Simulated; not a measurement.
# Cs2Hg2N5O12, PBE: a self-consistent calculation at fixed positions

Program: an electronic-structure code (development build), plane waves with its own PAW datasets. The cell is a crystal's, with a point defect. It was generated, and needn't be a real material.

## Input

Lengths are in Å, energies in eV and positions fractional. Keys for the starting density, mixing and convergence are left out.

```yaml
crystal:
  lattice:
    - [10.99097, 0.088591, 0.002207]
    - [0.044296, 5.375482, 0.001282]
    - [0.001103, 0.001282, 5.495863]
  atoms:
    - { symbol: Cs, position: [0.002277, 0.999871, 0.001198] }
    - { symbol: Cs, position: [0.500316, 0.009376, 0.000403] }
    - { symbol: Hg, position: [0.253588, 0.497046, 0.503263] }
    - { symbol: Hg, position: [0.753628, 0.504633, 0.503332] }
    - { symbol: "N", position: [0.000733, 0.50598, 0.501305] }
    - { symbol: "N", position: [0.502151, 0.499628, 0.501921] }
    - { symbol: "N", position: [0.748837, 0.005171, 0.494574] }
    - { symbol: "N", position: [0.252426, 0.496638, 0.000493] }
    - { symbol: "N", position: [0.750506, 0.497764, 0.996119] }
    - { symbol: O, position: [0.998806, 0.238294, 0.500784] }
    - { symbol: O, position: [0.499519, 0.238234, 0.497565] }
    - { symbol: O, position: [0.002866, 0.763823, 0.508468] }
    - { symbol: O, position: [0.499156, 0.756884, 0.494136] }
    - { symbol: O, position: [0.248581, 0.004385, 0.239616] }
    - { symbol: O, position: [0.749791, 0.997837, 0.245312] }
    - { symbol: O, position: [0.251289, 0.005297, 0.765399] }
    - { symbol: O, position: [0.750671, 0.005689, 0.764825] }
    - { symbol: O, position: [0.116331, 0.495914, 0.998568] }
    - { symbol: O, position: [0.619637, 0.496708, 0.994591] }
    - { symbol: O, position: [0.382101, 0.508767, 0.004235] }
    - { symbol: O, position: [0.879696, 0.500335, 0.995352] }
kpoints:
  mp_grid: { grid: [2, 4, 4], shift: [0.5, 0.5, 0.0] }
magnetization:
  spin_polarized: false
scf:
  occupations: { method: fermi_dirac }
  lower_state_search: "off"
hamiltonian:
  pseudopotentials: { kind: paw }
  xc: pbe
basis:
  ecutwfc: 420
```

## Result

- Free energy: -47649.6737 eV per cell, -2269.0321 eV per atom (its zero depends on the PAW datasets)
- Energy extrapolated to zero smearing: -47649.1963 eV per cell
- Valence electrons: 155
- k-points at the start of the run: 16
- Spin: not polarised

Electrons near each atom are the smooth valence density's integral over a sphere (radii in Å: Cs 1.40, Hg 1.40, N 1.02, O 0.95). The spheres may overlap, only waves up to 11 Å⁻¹ are summed, and the values aren't ionic charges.

| Atom | Electrons |
|---|---|
| Cs 1 | 6.72 |
| Cs 2 | 6.72 |
| Hg 3 | 18.31 |
| Hg 4 | 18.48 |
| N 5 | 5.00 |
| N 6 | 5.08 |
| N 7 | 4.98 |
| N 8 | 4.78 |
| N 9 | 4.94 |
| O 10 | 5.47 |
| O 11 | 5.52 |
| O 12 | 5.55 |
| O 13 | 5.55 |
| O 14 | 5.21 |
| O 15 | 5.59 |
| O 16 | 5.21 |
| O 17 | 5.44 |
| O 18 | 5.43 |
| O 19 | 5.50 |
| O 20 | 5.51 |
| O 21 | 5.52 |

Long-wave Fourier components of the smooth valence density, as its integral over the cell times exp(-iG·r), in electrons:

| h k l | d, Å | Re | Im |
|---|---|---|---|
| 1 0 0 | 10.990 | -0.03 | 4.60 |
| 0 0 1 | 5.496 | -24.2 | 0.96 |
| 2 0 0 | 5.495 | -24.5 | 1.25 |
| 0 1 0 | 5.375 | -32.3 | -0.75 |
| 1 0 1 | 4.916 | -0.29 | -3.61 |
| 1 0 -1 | 4.915 | 0.30 | -4.77 |
| 1 1 0 | 4.860 | -0.33 | 3.66 |
| 1 -1 0 | 4.798 | 0.80 | 3.11 |
| 2 0 1 | 3.887 | 8.42 | -1.63 |
| 2 0 -1 | 3.885 | 8.50 | -0.65 |
| 2 1 0 | 3.874 | 14.6 | -1.12 |
| 0 1 1 | 3.844 | 15.5 | -1.66 |
| 0 1 -1 | 3.842 | 15.2 | 0.64 |
| 2 -1 0 | 3.812 | 14.9 | -1.86 |

This state isn't known to be the ground state.
